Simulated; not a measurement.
# Cu4S8Y4, a composed functional: a self-consistent calculation at fixed positions

Program: an electronic-structure code (development build), plane waves with its own PAW datasets. The cell matches entry 1526830 of the Crystallography Open Database, at 1.028 times its volume per atom.

## Input

Lengths are in Å, energies in eV and positions fractional. Keys for the starting density, mixing and convergence are left out.

```yaml
crystal:
  lattice:
    - [13.577979, 0.0, 0.0]
    - [0.0, 4.018186, 0.0]
    - [0.0, 0.0, 6.349242]
  atoms:
    - { symbol: Cu, position: [0.4465, 0.25, 0.3919] }
    - { symbol: Cu, position: [0.0535, 0.75, 0.8919] }
    - { symbol: Cu, position: [0.9465, 0.25, 0.1081] }
    - { symbol: Cu, position: [0.5535, 0.75, 0.6081] }
    - { symbol: S, position: [0.4623, 0.25, 0.7597] }
    - { symbol: S, position: [0.0377, 0.75, 0.2597] }
    - { symbol: S, position: [0.9623, 0.25, 0.7403] }
    - { symbol: S, position: [0.5377, 0.75, 0.2403] }
    - { symbol: "Y", position: [0.13488, 0.25, 0.4925] }
    - { symbol: "Y", position: [0.36512, 0.75, 0.9925] }
    - { symbol: "Y", position: [0.63488, 0.25, 0.0075] }
    - { symbol: "Y", position: [0.86512, 0.75, 0.5075] }
    - { symbol: S, position: [0.2934, 0.25, 0.231] }
    - { symbol: S, position: [0.2066, 0.75, 0.731] }
    - { symbol: S, position: [0.7934, 0.25, 0.269] }
    - { symbol: S, position: [0.7066, 0.75, 0.769] }
kpoints:
  mp_grid: { grid: [2, 5, 3], shift: [0.5, 0.5, 0.0] }
magnetization:
  spin_polarized: false
scf:
  occupations: { method: gaussian, width: 0.0176 }
  lower_state_search: "off"
hamiltonian:
  pseudopotentials: { kind: paw }
  xc: { exchange: r2scan, correlation: pbe }
basis:
  ecutwfc: 500
```

## Result

- Free energy: -49233.0770 eV per cell, -3077.0673 eV per atom (its zero depends on the PAW datasets)
- Energy extrapolated to zero smearing: -49233.0770 eV per cell
- Valence electrons: 168
- k-points at the start of the run: 6
- Spin: not polarised

Electrons near each atom are the smooth valence density's integral over a sphere (radii in Å: Cu 1.40, S 1.32, Y 1.40). The spheres may overlap, only waves up to 11 Å⁻¹ are summed, and the values aren't ionic charges.

| Atom | Electrons |
|---|---|
| Cu 1 | 18.47 |
| Cu 2 | 18.47 |
| Cu 3 | 18.47 |
| Cu 4 | 18.47 |
| S 5 | 5.49 |
| S 6 | 5.49 |
| S 7 | 5.49 |
| S 8 | 5.49 |
| Y 9 | 8.76 |
| Y 10 | 8.76 |
| Y 11 | 8.76 |
| Y 12 | 8.76 |
| S 13 | 5.49 |
| S 14 | 5.49 |
| S 15 | 5.49 |
| S 16 | 5.49 |

Long-wave Fourier components of the smooth valence density, as its integral over the cell times exp(-iG·r), in electrons:

| h k l | d, Å | Re | Im |
|---|---|---|---|
| 2 0 0 | 6.789 | 51.9 | 0.00 |
| 1 0 1 | 5.752 | 27.2 | 0.00 |
| 1 0 -1 | 5.752 | 27.2 | 0.00 |
| 2 0 1 | 4.637 | 26.1 | 0.00 |
| 2 0 -1 | 4.637 | -26.1 | 0.00 |
| 3 0 1 | 3.686 | 47.5 | 0.00 |
| 3 0 -1 | 3.686 | 47.5 | 0.00 |
| 2 1 0 | 3.458 | 27.6 | 0.00 |
| 2 -1 0 | 3.458 | -27.6 | 0.00 |
| 0 1 1 | 3.395 | -39.6 | 0.00 |
| 0 1 -1 | 3.395 | 39.6 | 0.00 |
| 4 0 0 | 3.394 | 4.33 | 0.00 |
| 1 1 1 | 3.294 | 31.0 | 0.00 |
| 1 1 -1 | 3.294 | 31.0 | 0.00 |

This state isn't known to be the ground state.
